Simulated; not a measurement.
# Li2, r2SCAN: a self-consistent calculation at fixed positions

Program: an electronic-structure code (development build), plane waves with its own PAW datasets. The system is an isolated atom, molecule or cluster in a periodic box.

## Input

Lengths are in Å, energies in eV and positions fractional. Keys for the starting density, mixing and convergence are left out.

```yaml
crystal:
  lattice:
    - [9.795386, 0.0, 0.0]
    - [0.0, 14.648243, 0.0]
    - [0.0, 0.0, 11.392994]
  atoms:
    - { symbol: Li, position: [0.674056, 0.450081, 0.212986] }
    - { symbol: Li, position: [0.697974, 0.686454, 0.166798] }
kpoints:
  mp_grid: { grid: [1, 1, 1], shift: [0.0, 0.0, 0.0] }
magnetization:
  spin_polarized: false
scf:
  occupations: { method: fermi_dirac, width: 0.0114 }
  lower_state_search: "off"
hamiltonian:
  pseudopotentials: { kind: paw }
  xc: r2scan
basis:
  ecutwfc: 500
```

## Result

- Free energy: -407.6723 eV per cell, -203.8362 eV per atom (its zero depends on the PAW datasets)
- Energy extrapolated to zero smearing: -407.6723 eV per cell
- Valence electrons: 6
- k-points at the start of the run: 1
- Spin: not polarised

Electrons near each atom are the smooth valence density's integral over a sphere (radii in Å: Li 1.40). The spheres may overlap, only waves up to 11 Å⁻¹ are summed, and the values aren't ionic charges.

| Atom | Electrons |
|---|---|
| Li 1 | 2.20 |
| Li 2 | 2.20 |

Long-wave Fourier components of the smooth valence density, as its integral over the cell times exp(-iG·r), in electrons:

| h k l | d, Å | Re | Im |
|---|---|---|---|
| 0 1 0 | 14.648 | -4.03 | 1.84 |
| 0 0 1 | 11.393 | 2.01 | -5.08 |
| 1 0 0 | 9.795 | -2.09 | 4.91 |
| 0 1 1 | 8.993 | 0.23 | 4.48 |
| 0 1 -1 | 8.993 | -2.60 | -2.49 |
| 1 1 0 | 8.143 | -0.10 | -3.72 |
| 1 -1 0 | 8.143 | 3.09 | -2.82 |
| 1 0 1 | 7.428 | 3.56 | 3.52 |
| 1 0 -1 | 7.428 | -4.90 | -0.12 |
| 0 2 0 | 7.324 | 0.63 | -0.73 |
| 1 1 1 | 6.625 | -3.67 | -1.34 |
| 1 1 -1 | 6.625 | 2.76 | -1.18 |
| 1 -1 1 | 6.625 | -1.24 | -3.27 |
| 1 -1 -1 | 6.625 | 3.84 | 1.87 |

This state isn't known to be the ground state.
